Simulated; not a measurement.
# O3CuSr2, a composed functional: a self-consistent calculation at fixed positions

Program: an electronic-structure code (development build), plane waves with its own PAW datasets. The cell is a known structure type with other elements put in, at an estimated volume. It was generated, and needn't be a real material.

## Input

Lengths are in Å, energies in eV and positions fractional. Keys for the starting density, mixing and convergence are left out.

```yaml
crystal:
  lattice:
    - [0.0, 3.560379, 0.0]
    - [4.009073, 0.0, 0.0]
    - [2.004536, 1.780189, -6.462303]
  atoms:
    - { symbol: O, position: [0.0, 0.5, 0.0], spin: 0.0 }
    - { symbol: Cu, position: [0.0, 0.0, 0.0], spin: 1.0 }
    - { symbol: O, position: [0.161, 0.161, 0.678], spin: 0.0 }
    - { symbol: O, position: [0.839, 0.839, 0.322], spin: 0.0 }
    - { symbol: Sr, position: [0.353, 0.353, 0.294], spin: 0.0 }
    - { symbol: Sr, position: [0.647, 0.647, 0.706], spin: 0.0 }
kpoints:
  mp_grid: { grid: [5, 5, 3], shift: [0, 0, 0] }
magnetization:
  spin_polarized: true
scf:
  occupations: { method: gaussian, width: 0.0258 }
hamiltonian:
  pseudopotentials: { kind: paw }
  xc:
    exchange: pbe
    correlation: pbe
    exx: { coeff: 0.233, omega: 0.193 }
basis:
  ecutwfc: 420
```

## Result

- Free energy: -15423.6416 eV per cell, -2570.6069 eV per atom (its zero depends on the PAW datasets)
- Energy extrapolated to zero smearing: -15423.6414 eV per cell
- Valence electrons: 57
- k-points at the start of the run: 38
- Spin: collinear
- Total spin moment of the cell: about 0.2 μB

Electrons near each atom are the smooth valence density's integral over a sphere (radii in Å: O 0.95, Cu 1.40, Sr 1.40). The spheres may overlap, only waves up to 11 Å⁻¹ are summed, and the values aren't ionic charges. The spin moments are the program's own, from other spheres that don't overlap.

| Atom | Electrons | Spin moment, μB |
|---|---|---|
| O 1 | 5.66 | 0.02 |
| Cu 2 | 18.72 | 0.16 |
| O 3 | 5.62 | 0.01 |
| O 4 | 5.62 | 0.01 |
| Sr 5 | 8.10 | 0.00 |
| Sr 6 | 8.10 | 0.00 |

Long-wave Fourier components of the smooth valence density, as its integral over the cell times exp(-iG·r), in electrons:

| h k l | d, Å | Re | Im |
|---|---|---|---|
| 0 0 1 | 6.462 | 13.9 | 0.00 |
| 0 1 0 | 3.829 | 8.97 | 0.00 |
| 0 1 1 | 3.829 | 8.97 | 0.00 |
| 1 0 0 | 3.433 | 19.0 | 0.00 |
| 1 0 1 | 3.433 | 19.0 | 0.00 |
| 0 0 2 | 3.231 | 5.02 | 0.00 |
| 0 1 2 | 2.935 | 9.31 | 0.00 |
| 0 1 -1 | 2.935 | 9.31 | 0.00 |
| 1 0 2 | 2.744 | 17.4 | 0.00 |
| 1 0 -1 | 2.744 | 17.4 | 0.00 |
| 1 1 1 | 2.662 | 25.9 | 0.00 |
| 1 -1 0 | 2.662 | 25.9 | 0.00 |
| 1 1 0 | 2.462 | 3.91 | 0.00 |
| 1 1 2 | 2.462 | 3.91 | 0.00 |

A later search on this cell and these settings reached a state 52 meV per atom lower, so the state above isn't the ground state.
